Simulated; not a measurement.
# Ho2AgGe, PBE: a self-consistent calculation at fixed positions

Program: an electronic-structure code (development build), plane waves with its own PAW datasets. The cell is a known structure type with other elements put in, then strained and with its atoms displaced. It was generated, and needn't be a real material.

## Input

Lengths are in Å, energies in eV and positions fractional. Keys for the starting density, mixing and convergence are left out.

```yaml
crystal:
  lattice:
    - [0.104443, 3.533497, 3.590006]
    - [3.664885, 0.036892, 3.657557]
    - [3.764121, 3.700284, -0.062344]
  atoms:
    - { symbol: Ho, position: [0.229693, 0.207891, 0.257805] }
    - { symbol: Ag, position: [0.760867, 0.763898, 0.776598] }
    - { symbol: Ge, position: [0.000424, 0.001776, 0.004151] }
    - { symbol: Ho, position: [0.457164, 0.511826, 0.568895] }
kpoints:
  mp_grid: { grid: [5, 4, 4], shift: [0.5, 0.0, 0.0] }
magnetization:
  spin_polarized: false
scf:
  occupations: { method: fermi_dirac }
  lower_state_search: "off"
hamiltonian:
  pseudopotentials: { kind: paw }
  xc: pbe
basis:
  ecutwfc: 420
```

## Result

- Free energy: -34520.3672 eV per cell, -8630.0918 eV per atom (its zero depends on the PAW datasets)
- Energy extrapolated to zero smearing: -34519.7524 eV per cell
- Valence electrons: 75
- k-points at the start of the run: 42
- Spin: not polarised

Electrons near each atom are the smooth valence density's integral over a sphere (radii in Å: Ho 1.40, Ag 1.40, Ge 1.40). The spheres may overlap, only waves up to 11 Å⁻¹ are summed, and the values aren't ionic charges.

| Atom | Electrons |
|---|---|
| Ho 1 | 19.07 |
| Ag 2 | 18.04 |
| Ge 3 | 12.74 |
| Ho 4 | 19.05 |

Long-wave Fourier components of the smooth valence density, as its integral over the cell times exp(-iG·r), in electrons:

| h k l | d, Å | Re | Im |
|---|---|---|---|
| 0 0 1 | 4.328 | -1.74 | 5.37 |
| 1 1 1 | 4.229 | -14.9 | 4.32 |
| 0 1 0 | 4.172 | 0.75 | 0.55 |
| 1 0 0 | 4.069 | -1.16 | -5.28 |
| 0 1 1 | 3.658 | -4.71 | -7.60 |
| 1 1 0 | 3.653 | -2.51 | -0.82 |
| 1 0 1 | 3.592 | -3.29 | -0.68 |
| 1 1 2 | 2.638 | 40.4 | -10.1 |
| 0 1 -1 | 2.609 | 43.1 | 9.10 |
| 1 2 1 | 2.589 | 40.6 | -1.70 |
| 1 0 -1 | 2.581 | 41.0 | 11.3 |
| 2 1 1 | 2.517 | 41.2 | 1.26 |
| 1 -1 0 | 2.494 | 42.1 | 2.63 |
| 0 1 2 | 2.243 | -4.18 | 10.0 |

This state isn't known to be the ground state.
